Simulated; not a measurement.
# S8Ba4Cd4, r2SCAN: a self-consistent calculation at fixed positions

Program: an electronic-structure code (development build), plane waves with its own PAW datasets. The cell is strained, with displaced atoms. It was generated, and needn't be a real material.

## Input

Lengths are in Å, energies in eV and positions fractional. Keys for the starting density, mixing and convergence are left out.

```yaml
crystal:
  lattice:
    - [7.078297, 0.042317, -0.009771]
    - [0.024228, 4.098457, 0.035511]
    - [-0.018686, 0.118615, 13.533541]
  atoms:
    - { symbol: S, position: [0.382871, 0.270079, 0.255543] }
    - { symbol: S, position: [0.120098, 0.772506, 0.764804] }
    - { symbol: S, position: [0.900251, 0.29912, 0.235448] }
    - { symbol: S, position: [0.603852, 0.74339, 0.74233] }
    - { symbol: Ba, position: [0.155995, 0.784371, 0.352656] }
    - { symbol: Ba, position: [0.343918, 0.242993, 0.856153] }
    - { symbol: Ba, position: [0.627488, 0.765354, 0.150868] }
    - { symbol: Ba, position: [0.853446, 0.207879, 0.636995] }
    - { symbol: S, position: [0.238519, 0.776761, 0.027853] }
    - { symbol: S, position: [0.266825, 0.256221, 0.523647] }
    - { symbol: S, position: [0.728431, 0.749775, 0.473884] }
    - { symbol: S, position: [0.750794, 0.245233, 0.986721] }
    - { symbol: Cd, position: [0.134419, 0.22154, 0.095234] }
    - { symbol: Cd, position: [0.38281, 0.784981, 0.614424] }
    - { symbol: Cd, position: [0.642654, 0.285222, 0.395482] }
    - { symbol: Cd, position: [0.885047, 0.768375, 0.905249] }
kpoints:
  mp_grid: { grid: [3, 5, 2], shift: [0.0, 0.5, 0.0] }
magnetization:
  spin_polarized: false
scf:
  occupations: { method: cold, width: 0.0185 }
  lower_state_search: "off"
hamiltonian:
  pseudopotentials: { kind: paw }
  xc: r2scan
basis:
  ecutwfc: 500
```

## Result

- Free energy: -64200.7666 eV per cell, -4012.5479 eV per atom (its zero depends on the PAW datasets)
- Energy extrapolated to zero smearing: -64200.7666 eV per cell
- Valence electrons: 168
- k-points at the start of the run: 16
- Spin: not polarised

Electrons near each atom are the smooth valence density's integral over a sphere (radii in Å: S 1.32, Ba 1.40, Cd 1.40). The spheres may overlap, only waves up to 11 Å⁻¹ are summed, and the values aren't ionic charges.

| Atom | Electrons |
|---|---|
| S 1 | 5.47 |
| S 2 | 5.47 |
| S 3 | 5.43 |
| S 4 | 5.48 |
| Ba 5 | 7.41 |
| Ba 6 | 7.43 |
| Ba 7 | 7.42 |
| Ba 8 | 7.38 |
| S 9 | 5.58 |
| S 10 | 5.39 |
| S 11 | 5.50 |
| S 12 | 5.39 |
| Cd 13 | 18.95 |
| Cd 14 | 18.86 |
| Cd 15 | 18.83 |
| Cd 16 | 18.72 |

Long-wave Fourier components of the smooth valence density, as the integral over the cell of the density times exp(-iG·r), in electrons:

| h k l | d, Å | Re | Im |
|---|---|---|---|
| 0 0 1 | 13.532 | 2.29 | -0.38 |
| 1 0 0 | 7.078 | -0.69 | -1.63 |
| 0 0 2 | 6.766 | 11.9 | -1.39 |
| 1 0 -1 | 6.279 | 29.2 | -3.27 |
| 1 0 1 | 6.264 | 33.7 | -4.83 |
| 1 0 -2 | 4.898 | 34.5 | -1.06 |
| 1 0 2 | 4.884 | -25.5 | 6.52 |
| 0 0 3 | 4.511 | 6.67 | -0.85 |
| 0 1 0 | 4.098 | 7.24 | 0.32 |
| 0 1 1 | 3.941 | -30.0 | 6.27 |
| 0 1 -1 | 3.903 | 37.4 | -4.93 |
| 1 0 -3 | 3.809 | -3.54 | -1.70 |
| 1 0 3 | 3.799 | -6.58 | 1.37 |
| 1 1 0 | 3.565 | 3.89 | -7.75 |

This state isn't known to be the ground state.
